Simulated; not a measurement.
# W3Sn6, PBE: a self-consistent calculation at fixed positions

Program: an electronic-structure code (development build), plane waves with its own PAW datasets. The cell is a known structure type with other elements put in, then strained and with its atoms displaced. It was generated, and needn't be a real material.

## Input

Lengths are in Å, energies in eV and positions fractional. Keys for the starting density, mixing and convergence are left out.

```yaml
crystal:
  lattice:
    - [5.469559, 0.022074, 0.053151]
    - [-2.715663, 4.677979, -0.025064]
    - [0.074038, 0.002432, 7.690427]
  atoms:
    - { symbol: W, position: [0.535005, 0.597226, 0.198566] }
    - { symbol: W, position: [0.94032, 0.535247, 0.82249] }
    - { symbol: W, position: [0.49831, 0.933174, 0.49362] }
    - { symbol: Sn, position: [0.878905, 0.213817, 0.174808] }
    - { symbol: Sn, position: [0.687169, 0.870244, 0.906686] }
    - { symbol: Sn, position: [0.773087, 0.593479, 0.49179] }
    - { symbol: Sn, position: [0.097969, 0.800083, 0.187486] }
    - { symbol: Sn, position: [0.349321, 0.156024, 0.822636] }
    - { symbol: Sn, position: [0.106095, 0.276378, 0.565591] }
kpoints:
  mp_grid: { grid: [4, 4, 3], shift: [0.0, 0.0, 0.5] }
magnetization:
  spin_polarized: false
scf:
  occupations: { method: cold, width: 0.0139 }
  lower_state_search: "off"
hamiltonian:
  pseudopotentials: { kind: paw }
  xc: pbe
basis:
  ecutwfc: 420
```

## Result

- Free energy: -67291.4346 eV per cell, -7476.8261 eV per atom (its zero depends on the PAW datasets)
- Energy extrapolated to zero smearing: -67291.4347 eV per cell
- Valence electrons: 126
- k-points at the start of the run: 26
- Spin: not polarised

Electrons near each atom are the smooth valence density's integral over a sphere (radii in Å: W 1.40, Sn 1.40). The spheres may overlap, only waves up to 11 Å⁻¹ are summed, and the values aren't ionic charges.

| Atom | Electrons |
|---|---|
| W 1 | 12.38 |
| W 2 | 12.23 |
| W 3 | 12.10 |
| Sn 4 | 12.41 |
| Sn 5 | 12.47 |
| Sn 6 | 12.46 |
| Sn 7 | 12.41 |
| Sn 8 | 12.36 |
| Sn 9 | 12.37 |

Long-wave Fourier components of the smooth valence density, as its integral over the cell times exp(-iG·r), in electrons:

| h k l | d, Å | Re | Im |
|---|---|---|---|
| 0 0 1 | 7.689 | -0.57 | -1.30 |
| 1 0 0 | 4.741 | 5.31 | 12.7 |
| 1 -1 0 | 4.707 | 0.80 | 0.74 |
| 0 1 0 | 4.689 | -0.84 | 6.69 |
| 1 0 1 | 4.066 | 7.35 | 2.09 |
| 1 -1 1 | 4.045 | 7.63 | -1.03 |
| 1 0 -1 | 4.005 | -2.36 | 4.18 |
| 0 1 1 | 4.004 | 16.3 | 6.23 |
| 0 1 -1 | 4.002 | -6.31 | 1.58 |
| 1 -1 -1 | 3.986 | -5.85 | 0.40 |
| 0 0 2 | 3.845 | -2.40 | -1.75 |
| 1 0 2 | 3.011 | -12.9 | -3.19 |
| 1 -1 2 | 3.002 | 11.5 | 8.25 |
| 0 1 2 | 2.974 | -1.70 | 7.46 |

This state isn't known to be the ground state.
